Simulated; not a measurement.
# KScS2, r2SCAN: a self-consistent calculation at fixed positions

Program: an electronic-structure code (development build), plane waves with its own PAW datasets. The cell is strained, with displaced atoms. It was generated, and needn't be a real material.

## Input

Lengths are in Å, energies in eV and positions fractional. Keys for the starting density, mixing and convergence are left out.

```yaml
crystal:
  lattice:
    - [3.800125, -0.005806, 0.044168]
    - [-1.905091, 3.378827, -0.044965]
    - [0.087265, -2.300808, 7.187669]
  atoms:
    - { symbol: K, position: [0.00992, 0.009216, 0.999092] }
    - { symbol: Sc, position: [0.458812, 0.970871, 0.499712] }
    - { symbol: S, position: [0.2493, 0.461805, 0.695633] }
    - { symbol: S, position: [0.744055, 0.528754, 0.311863] }
kpoints:
  mp_grid: { grid: [6, 6, 3], shift: [0.0, 0.5, 0.0] }
magnetization:
  spin_polarized: false
scf:
  occupations: { method: fermi_dirac }
  lower_state_search: "off"
hamiltonian:
  pseudopotentials: { kind: paw }
  xc: r2scan
basis:
  ecutwfc: 500
```

## Result

- Free energy: -5502.7539 eV per cell, -1375.6885 eV per atom (its zero depends on the PAW datasets)
- Energy extrapolated to zero smearing: -5502.7539 eV per cell
- Valence electrons: 32
- k-points at the start of the run: 54
- Spin: not polarised

Electrons near each atom are the smooth valence density's integral over a sphere (radii in Å: K 1.40, Sc 1.40, S 1.32). The spheres may overlap, only waves up to 11 Å⁻¹ are summed, and the values aren't ionic charges.

| Atom | Electrons |
|---|---|
| K 1 | 7.87 |
| Sc 2 | 9.48 |
| S 3 | 5.43 |
| S 4 | 5.44 |

Long-wave Fourier components of the smooth valence density, as its integral over the cell times exp(-iG·r), in electrons:

| h k l | d, Å | Re | Im |
|---|---|---|---|
| 0 0 1 | 7.170 | -5.59 | 0.13 |
| 0 0 2 | 3.585 | 7.67 | 0.34 |
| 0 1 -1 | 3.342 | -0.14 | -1.53 |
| 1 0 0 | 3.275 | -1.10 | -2.06 |
| 1 -1 0 | 3.263 | 0.23 | -0.54 |
| 0 1 0 | 3.208 | 5.91 | 0.72 |
| 1 -1 1 | 3.192 | 5.93 | 0.72 |
| 1 0 -1 | 3.149 | 6.12 | 1.07 |
| 0 1 -2 | 2.877 | 15.1 | 1.07 |
| 1 0 1 | 2.834 | 15.1 | 1.24 |
| 1 -1 -1 | 2.788 | 14.4 | 0.44 |
| 1 -1 2 | 2.661 | 0.91 | -0.54 |
| 0 1 1 | 2.638 | 1.22 | -1.26 |
| 1 0 -2 | 2.605 | 1.76 | -1.56 |

This state isn't known to be the ground state.
